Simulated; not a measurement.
# Sn4Lu4Au4, a composed functional: a self-consistent calculation at fixed positions

Program: an electronic-structure code (development build), plane waves with its own PAW datasets. The cell is strained, with displaced atoms. It was generated, and needn't be a real material.

## Input

Lengths are in Å, energies in eV and positions fractional. Keys for the starting density, mixing and convergence are left out.

```yaml
crystal:
  lattice:
    - [-3.220205, 3.47768, 6.487793]
    - [3.272016, -3.192557, 6.371137]
    - [3.214676, 3.303684, 0.084234]
  atoms:
    - { symbol: Sn, position: [0.985639, 0.014695, 0.013549] }
    - { symbol: Sn, position: [0.995231, 0.485026, 0.471617] }
    - { symbol: Sn, position: [0.511336, 0.003797, 0.557022] }
    - { symbol: Sn, position: [0.496436, 0.482593, 0.97646] }
    - { symbol: Lu, position: [0.277529, 0.281955, 0.070833] }
    - { symbol: Lu, position: [0.255778, 0.759774, 0.544068] }
    - { symbol: Lu, position: [0.757585, 0.261443, 0.465151] }
    - { symbol: Lu, position: [0.716535, 0.736271, 0.003053] }
    - { symbol: Au, position: [0.093861, 0.193484, 0.517456] }
    - { symbol: Au, position: [0.098654, 0.637846, 0.963037] }
    - { symbol: Au, position: [0.631739, 0.128833, 0.070983] }
    - { symbol: Au, position: [0.654062, 0.63857, 0.496718] }
kpoints:
  mp_grid: { grid: [3, 3, 4], shift: [0.5, 0.5, 0.5] }
magnetization:
  spin_polarized: false
scf:
  occupations: { method: fermi_dirac, width: 0.1008 }
  lower_state_search: "off"
hamiltonian:
  pseudopotentials: { kind: paw }
  xc: { exchange: r2scan, correlation: pbe }
basis:
  ecutwfc: 500
```

## Result

- Free energy: -135769.8649 eV per cell, -11314.1554 eV per atom (its zero depends on the PAW datasets)
- Energy extrapolated to zero smearing: -135769.8382 eV per cell
- Valence electrons: 232
- k-points at the start of the run: 18
- Spin: not polarised

Electrons near each atom are the smooth valence density's integral over a sphere (radii in Å: Sn 1.40, Lu 1.40, Au 1.40). The spheres may overlap, only waves up to 11 Å⁻¹ are summed, and the values aren't ionic charges.

| Atom | Electrons |
|---|---|
| Sn 1 | 12.34 |
| Sn 2 | 12.86 |
| Sn 3 | 12.39 |
| Sn 4 | 12.49 |
| Lu 5 | 23.05 |
| Lu 6 | 22.81 |
| Lu 7 | 23.13 |
| Lu 8 | 23.12 |
| Au 9 | 18.40 |
| Au 10 | 18.11 |
| Au 11 | 18.27 |
| Au 12 | 18.31 |

Long-wave Fourier components of the smooth valence density, as the integral over the cell of the density times exp(-iG·r), in electrons:

| h k l | d, Å | Re | Im |
|---|---|---|---|
| 1 0 0 | 7.625 | -1.52 | 9.40 |
| 0 1 0 | 7.449 | -11.2 | -6.01 |
| 1 1 0 | 6.425 | -6.46 | -1.00 |
| 1 -1 0 | 4.651 | -2.78 | 8.44 |
| 0 0 1 | 4.606 | -1.78 | -7.37 |
| 1 0 1 | 4.020 | 0.20 | 0.50 |
| 2 1 0 | 3.928 | 19.6 | -5.88 |
| 0 1 -1 | 3.918 | 22.4 | 5.63 |
| 0 1 1 | 3.917 | -23.2 | 4.96 |
| 1 0 -1 | 3.869 | -18.0 | -3.22 |
| 1 2 0 | 3.855 | 16.9 | 1.52 |
| 2 0 0 | 3.812 | -31.8 | -49.8 |
| 1 1 1 | 3.809 | -21.2 | 66.6 |
| 0 2 0 | 3.724 | -52.2 | -39.0 |

This state isn't known to be the ground state.
